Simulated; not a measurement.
# Pb4Cr2F10, r2SCAN: a self-consistent calculation at fixed positions

Program: an electronic-structure code (development build), plane waves with its own PAW datasets. The cell is a slab in vacuum. It was generated, and needn't be a real material.

## Input

Lengths are in Å, energies in eV and positions fractional. Keys for the starting density, mixing and convergence are left out.

```yaml
crystal:
  lattice:
    - [7.349561, 0.0, 0.0]
    - [0.095411, 5.971765, 0.0]
    - [0.0, 0.0, 22.56061161]
  atoms:
    - { symbol: Pb, position: [0.818903, 0.04643, 0.40230685] }
    - { symbol: Pb, position: [0.304056, 0.055182, 0.37676284] }
    - { symbol: Pb, position: [0.413118, 0.076478, 0.58796945] }
    - { symbol: Pb, position: [0.052024, 0.558619, 0.47320235] }
    - { symbol: Cr, position: [0.953872, 0.052368, 0.57861431], spin: 3.0 }
    - { symbol: Cr, position: [0.522546, 0.552192, 0.48998316], spin: 3.0 }
    - { symbol: F, position: [0.766249, 0.066951, 0.62323717] }
    - { symbol: F, position: [0.719954, 0.550357, 0.44589004] }
    - { symbol: F, position: [0.925874, 0.073512, 0.50686013] }
    - { symbol: F, position: [0.559774, 0.565156, 0.55867584] }
    - { symbol: F, position: [0.074317, 0.262584, 0.58771967] }
    - { symbol: F, position: [0.377416, 0.804217, 0.4808024] }
    - { symbol: F, position: [0.387902, 0.358359, 0.47474347] }
    - { symbol: F, position: [0.085936, 0.797069, 0.59177749] }
    - { symbol: F, position: [0.033967, 0.323926, 0.39623379] }
    - { symbol: F, position: [0.051821, 0.814599, 0.40063471] }
kpoints:
  mp_grid: { grid: [3, 3, 1], shift: [0.0, 0.5, 0.0] }
magnetization:
  spin_polarized: true
scf:
  occupations: { method: methfessel_paxton, width: 0.0112 }
hamiltonian:
  pseudopotentials: { kind: paw }
  xc: r2scan
efield:
  axis: 3
  dipole_correction: true
  amplitude: 0.099
basis:
  ecutwfc: 500
```

## Result

- Free energy: -62542.4023 eV per cell, -3908.9001 eV per atom (its zero depends on the PAW datasets)
- Energy extrapolated to zero smearing: -62542.4023 eV per cell
- Valence electrons: 154
- k-points at the start of the run: 5
- Spin: collinear
- Total spin moment of the cell: about 7.5 μB

Electrons near each atom are the smooth valence density's integral over a sphere (radii in Å: Pb 1.40, Cr 1.40, F 0.96). The spheres may overlap, only waves up to 11 Å⁻¹ are summed, and the values aren't ionic charges. The spin moments are the program's own, from other spheres that don't overlap.

| Atom | Electrons | Spin moment, μB |
|---|---|---|
| Pb 1 | 11.89 | 0.07 |
| Pb 2 | 11.85 | 0.17 |
| Pb 3 | 11.77 | -0.20 |
| Pb 4 | 11.82 | 0.02 |
| Cr 5 | 16.68 | 1.93 |
| Cr 6 | 16.71 | 1.95 |
| F 7 | 6.79 | 0.04 |
| F 8 | 6.79 | 0.06 |
| F 9 | 6.88 | 0.07 |
| F 10 | 6.90 | 0.05 |
| F 11 | 6.94 | 0.07 |
| F 12 | 6.74 | 0.05 |
| F 13 | 6.92 | 0.06 |
| F 14 | 6.74 | 0.07 |
| F 15 | 6.73 | 0.05 |
| F 16 | 6.76 | 0.04 |

Long-wave Fourier components of the smooth valence density, as its integral over the cell times exp(-iG·r), in electrons:

| h k l | d, Å | Re | Im |
|---|---|---|---|
| 0 0 1 | 22.561 | -134 | -4.42 |
| 0 0 2 | 11.280 | 84.3 | 5.44 |
| 0 0 3 | 7.520 | -26.3 | -2.90 |
| 1 0 0 | 7.349 | 15.7 | -5.59 |
| 1 0 1 | 6.987 | -15.8 | 2.39 |
| 1 0 -1 | 6.987 | -7.76 | 6.33 |
| 1 0 2 | 6.157 | 5.39 | 1.29 |
| 1 0 -2 | 6.157 | -2.63 | -4.51 |
| 0 1 0 | 5.972 | 20.2 | -8.33 |
| 0 1 1 | 5.773 | -8.58 | 10.0 |
| 0 1 -1 | 5.773 | -13.7 | -0.32 |
| 0 0 4 | 5.640 | -17.3 | 0.04 |
| 0 1 2 | 5.278 | -16.0 | -7.60 |
| 0 1 -2 | 5.278 | -5.73 | 14.8 |

This state isn't known to be the ground state.
